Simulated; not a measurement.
# Er7Se2Ni2, r2SCAN: a self-consistent calculation at fixed positions

Program: an electronic-structure code (development build), plane waves with its own PAW datasets. The cell is a known structure type with other elements put in, at an estimated volume. It was generated, and needn't be a real material.

## Input

Lengths are in Å, energies in eV and positions fractional. Keys for the starting density, mixing and convergence are left out.

```yaml
crystal:
  lattice:
    - [0.0, 3.761756, 0.0]
    - [7.520669, -1.880878, 4.625371]
    - [7.520669, 1.880878, -4.625371]
  atoms:
    - { symbol: Er, position: [0.3195, 0.8195, 0.1805] }
    - { symbol: Er, position: [0.94043, 0.12545, 0.24459] }
    - { symbol: Er, position: [0.94043, 0.75541, 0.87455] }
    - { symbol: Er, position: [0.58675, 0.73215, 0.55865] }
    - { symbol: Er, position: [0.58675, 0.44135, 0.26785] }
    - { symbol: Er, position: [0.73555, 0.10356, 0.63246] }
    - { symbol: Er, position: [0.73555, 0.36754, 0.89644] }
    - { symbol: Se, position: [0.0836, 0.0836, 0.9164] }
    - { symbol: Se, position: [0.9824, 0.4824, 0.5176] }
    - { symbol: Ni, position: [0.2472, 0.985, 0.4906] }
    - { symbol: Ni, position: [0.2472, 0.5094, 0.015] }
kpoints:
  mp_grid: { grid: [5, 3, 3], shift: [0.5, 0.0, 0.0] }
magnetization:
  spin_polarized: false
scf:
  occupations: { method: fermi_dirac }
  lower_state_search: standard
hamiltonian:
  pseudopotentials: { kind: paw }
  xc: r2scan
basis:
  ecutwfc: 500
```

## Result

- Free energy: -107332.7337 eV per cell, -9757.5212 eV per atom (its zero depends on the PAW datasets)
- Energy extrapolated to zero smearing: -107331.4558 eV per cell
- Valence electrons: 222
- k-points at the start of the run: 23 (the crystal's symmetry wasn't imposed)
- Spin: not polarised

Electrons near each atom are the smooth valence density's integral over a sphere (radii in Å: Er 1.40, Se 1.40, Ni 1.38). The spheres may overlap, only waves up to 11 Å⁻¹ are summed, and the values aren't ionic charges.

| Atom | Electrons |
|---|---|
| Er 1 | 19.96 |
| Er 2 | 20.12 |
| Er 3 | 20.12 |
| Er 4 | 20.00 |
| Er 5 | 20.00 |
| Er 6 | 20.05 |
| Er 7 | 20.05 |
| Se 8 | 15.15 |
| Se 9 | 15.18 |
| Ni 10 | 17.75 |
| Ni 11 | 17.75 |

Long-wave Fourier components of the smooth valence density, as its integral over the cell times exp(-iG·r), in electrons:

| h k l | d, Å | Re | Im |
|---|---|---|---|
| 0 0 1 | 7.880 | 2.89 | -3.37 |
| 0 1 0 | 7.880 | 2.89 | 3.37 |
| 0 1 1 | 7.521 | -25.5 | 0.00 |
| 0 1 -1 | 4.625 | -16.1 | -9.95 |
| 0 1 2 | 4.408 | 0.18 | 0.44 |
| 0 2 1 | 4.408 | 0.18 | -0.44 |
| 0 0 2 | 3.940 | 20.1 | 1.78 |
| 0 2 0 | 3.940 | 20.1 | -1.78 |
| 0 2 2 | 3.760 | 6.84 | 0.00 |
| 1 0 1 | 3.649 | -7.67 | 0.00 |
| 1 -1 0 | 3.649 | -7.67 | 0.00 |
| 1 0 0 | 3.485 | 15.5 | 11.3 |
| 1 -1 1 | 3.485 | 15.5 | -11.3 |
| 1 0 2 | 3.162 | 1.83 | 4.35 |

This state isn't known to be the ground state.
